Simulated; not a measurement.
# Co2Mn2Ga2, PBE: a self-consistent calculation at fixed positions

Program: an electronic-structure code (development build), plane waves with its own PAW datasets. The cell is a known structure type with other elements put in, then strained and with its atoms displaced. It was generated, and needn't be a real material.

## Input

Lengths are in Å, energies in eV and positions fractional. Keys for the starting density, mixing and convergence are left out.

```yaml
crystal:
  lattice:
    - [3.92345, -0.007009, 0.001564]
    - [-0.007009, 3.864455, -0.015156]
    - [0.002585, -0.02505, 6.451727]
  atoms:
    - { symbol: Co, position: [0.002881, 0.491802, 0.159247] }
    - { symbol: Co, position: [0.500667, 0.999193, 0.834163] }
    - { symbol: Mn, position: [0.992152, 0.000536, 0.004356] }
    - { symbol: Mn, position: [0.509074, 0.49221, 0.998562] }
    - { symbol: Ga, position: [0.998886, 0.492829, 0.743251] }
    - { symbol: Ga, position: [0.483362, 0.98439, 0.258284] }
kpoints:
  mp_grid: { grid: [5, 5, 3], shift: [0.5, 0.5, 0.0] }
magnetization:
  spin_polarized: false
scf:
  occupations: { method: fermi_dirac }
  lower_state_search: "off"
hamiltonian:
  pseudopotentials: { kind: paw }
  xc: pbe
basis:
  ecutwfc: 420
```

## Result

- Free energy: -25612.9163 eV per cell, -4268.8194 eV per atom (its zero depends on the PAW datasets)
- Energy extrapolated to zero smearing: -25612.7237 eV per cell
- Valence electrons: 90
- k-points at the start of the run: 38
- Spin: not polarised

Electrons near each atom are the smooth valence density's integral over a sphere (radii in Å: Co 1.39, Mn 1.40, Ga 1.40). The spheres may overlap, only waves up to 11 Å⁻¹ are summed, and the values aren't ionic charges.

| Atom | Electrons |
|---|---|
| Co 1 | 17.22 |
| Co 2 | 17.10 |
| Mn 3 | 15.41 |
| Mn 4 | 15.39 |
| Ga 5 | 12.03 |
| Ga 6 | 12.03 |

Long-wave Fourier components of the smooth valence density, as its integral over the cell times exp(-iG·r), in electrons:

| h k l | d, Å | Re | Im |
|---|---|---|---|
| 0 0 1 | 6.452 | 42.8 | 0.09 |
| 1 0 0 | 3.923 | 0.06 | 0.08 |
| 0 1 0 | 3.864 | -0.01 | -0.74 |
| 1 0 1 | 3.353 | -0.76 | -2.79 |
| 1 0 -1 | 3.351 | 1.87 | 5.06 |
| 0 1 -1 | 3.327 | -1.28 | -4.04 |
| 0 1 1 | 3.304 | 0.20 | 2.15 |
| 0 0 2 | 3.226 | -8.73 | -0.70 |
| 1 -1 0 | 2.758 | -21.5 | 0.69 |
| 1 1 0 | 2.748 | -21.2 | -2.21 |
| 1 -1 1 | 2.542 | 7.37 | -0.45 |
| 1 1 -1 | 2.533 | 8.67 | 0.81 |
| 1 -1 -1 | 2.530 | 6.86 | 0.42 |
| 1 1 1 | 2.524 | 5.59 | -0.36 |

This state isn't known to be the ground state.
